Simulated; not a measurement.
# Ag2Ga2S4, PBE: a self-consistent calculation at fixed positions

Program: an electronic-structure code (development build), plane waves with its own PAW datasets. The cell matches entry 9009931 of the Crystallography Open Database, at 1.006 times its volume per atom.

## Input

Lengths are in Å, energies in eV and positions fractional. Keys for the starting density, mixing and convergence are left out.

```yaml
crystal:
  lattice:
    - [0.0, 5.766278, 0.0]
    - [5.766278, 0.0, 0.0]
    - [2.883139, 2.883139, -5.158484]
  atoms:
    - { symbol: Ag, position: [0.0, 0.0, 0.0] }
    - { symbol: Ag, position: [0.75, 0.25, 0.5] }
    - { symbol: Ga, position: [0.5, 0.5, 0.0] }
    - { symbol: Ga, position: [0.25, 0.75, 0.5] }
    - { symbol: S, position: [0.375, 0.429, 0.75] }
    - { symbol: S, position: [0.571, 0.125, 0.25] }
    - { symbol: S, position: [0.875, 0.821, 0.75] }
    - { symbol: S, position: [0.179, 0.625, 0.25] }
kpoints:
  mp_grid: { grid: [4, 4, 4], shift: [0.0, 0.0, 0.5] }
magnetization:
  spin_polarized: false
scf:
  occupations: { method: gaussian, width: 0.1895 }
  lower_state_search: "off"
hamiltonian:
  pseudopotentials: { kind: paw }
  xc: pbe
basis:
  ecutwfc: 420
```

## Result

- Free energy: -26359.2657 eV per cell, -3294.9082 eV per atom (its zero depends on the PAW datasets)
- Energy extrapolated to zero smearing: -26359.2657 eV per cell
- Valence electrons: 88
- k-points at the start of the run: 11
- Spin: not polarised

Electrons near each atom are the smooth valence density's integral over a sphere (radii in Å: Ag 1.40, Ga 1.40, S 1.32). The spheres may overlap, only waves up to 11 Å⁻¹ are summed, and the values aren't ionic charges.

| Atom | Electrons |
|---|---|
| Ag 1 | 17.98 |
| Ag 2 | 17.98 |
| Ga 3 | 12.49 |
| Ga 4 | 12.49 |
| S 5 | 5.46 |
| S 6 | 5.46 |
| S 7 | 5.46 |
| S 8 | 5.46 |

Long-wave Fourier components of the smooth valence density, as its integral over the cell times exp(-iG·r), in electrons:

| h k l | d, Å | Re | Im |
|---|---|---|---|
| 0 1 0 | 5.033 | 3.05 | -3.05 |
| 0 1 1 | 5.033 | 3.05 | 3.05 |
| 1 0 0 | 5.033 | 3.05 | 3.05 |
| 1 0 1 | 5.033 | 3.05 | -3.05 |
| 1 1 0 | 3.199 | 45.0 | 11.0 |
| 1 1 2 | 3.199 | 45.0 | -11.0 |
| 1 -1 1 | 3.199 | 45.0 | 11.0 |
| 1 -1 -1 | 3.199 | 45.0 | -11.0 |
| 0 1 2 | 2.954 | 4.85 | -4.85 |
| 0 1 -1 | 2.954 | 4.85 | 4.85 |
| 1 0 2 | 2.954 | 4.85 | 4.85 |
| 1 0 -1 | 2.954 | 4.85 | -4.85 |
| 0 2 1 | 2.883 | 33.6 | 0.00 |
| 2 0 1 | 2.883 | 33.6 | 0.00 |

This state isn't known to be the ground state.
